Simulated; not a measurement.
# Tb2Ru2As2O2, PBE: a self-consistent calculation at fixed positions

Program: an electronic-structure code (development build), plane waves with its own PAW datasets. The cell is strained, with displaced atoms. It was generated, and needn't be a real material.

## Input

Lengths are in Å, energies in eV and positions fractional. Keys for the starting density, mixing and convergence are left out.

```yaml
crystal:
  lattice:
    - [4.085149, 0.000776, 0.02985]
    - [0.000776, 4.007218, -0.073133]
    - [0.05985, -0.146634, 8.055835]
  atoms:
    - { symbol: Tb, position: [0.259075, 0.258686, 0.134406] }
    - { symbol: Tb, position: [0.754454, 0.741935, 0.862984] }
    - { symbol: Ru, position: [0.743389, 0.250554, 0.504127] }
    - { symbol: Ru, position: [0.239, 0.758249, 0.494621] }
    - { symbol: As, position: [0.24946, 0.265208, 0.662305] }
    - { symbol: As, position: [0.742539, 0.747507, 0.328159] }
    - { symbol: O, position: [0.741281, 0.260439, 0.007222] }
    - { symbol: O, position: [0.257662, 0.746309, 0.997319] }
kpoints:
  mp_grid: { grid: [5, 5, 3], shift: [0.5, 0.0, 0.0] }
magnetization:
  spin_polarized: false
scf:
  occupations: { method: fermi_dirac }
  lower_state_search: "off"
hamiltonian:
  pseudopotentials: { kind: paw }
  xc: pbe
basis:
  ecutwfc: 420
```

## Result

- Free energy: -42490.6708 eV per cell, -5311.3338 eV per atom (its zero depends on the PAW datasets)
- Energy extrapolated to zero smearing: -42489.8725 eV per cell
- Valence electrons: 112
- k-points at the start of the run: 38
- Spin: not polarised

Electrons near each atom are the smooth valence density's integral over a sphere (radii in Å: Tb 1.40, Ru 1.40, As 1.40, O 0.95). The spheres may overlap, only waves up to 11 Å⁻¹ are summed, and the values aren't ionic charges.

| Atom | Electrons |
|---|---|
| Tb 1 | 16.95 |
| Tb 2 | 16.91 |
| Ru 3 | 15.39 |
| Ru 4 | 15.39 |
| As 5 | 14.54 |
| As 6 | 14.45 |
| O 7 | 5.68 |
| O 8 | 5.67 |

Long-wave Fourier components of the smooth valence density, as its integral over the cell times exp(-iG·r), in electrons:

| h k l | d, Å | Re | Im |
|---|---|---|---|
| 0 0 1 | 8.051 | -9.09 | -0.52 |
| 1 0 0 | 4.085 | -1.13 | 0.02 |
| 0 0 2 | 4.026 | 18.6 | -0.89 |
| 0 1 0 | 4.005 | -2.68 | 0.05 |
| 1 0 1 | 3.665 | -1.69 | 1.74 |
| 0 1 -1 | 3.639 | -1.15 | 1.17 |
| 1 0 -1 | 3.621 | -0.04 | -0.91 |
| 0 1 1 | 3.535 | -1.32 | -0.30 |
| 0 1 -2 | 2.893 | 41.6 | -2.20 |
| 1 0 2 | 2.889 | -37.5 | -0.75 |
| 1 1 0 | 2.861 | -14.5 | 1.65 |
| 1 -1 0 | 2.859 | 14.6 | -1.39 |
| 1 0 -2 | 2.846 | 37.2 | -1.96 |
| 0 1 2 | 2.789 | -39.0 | -0.57 |

This state isn't known to be the ground state.
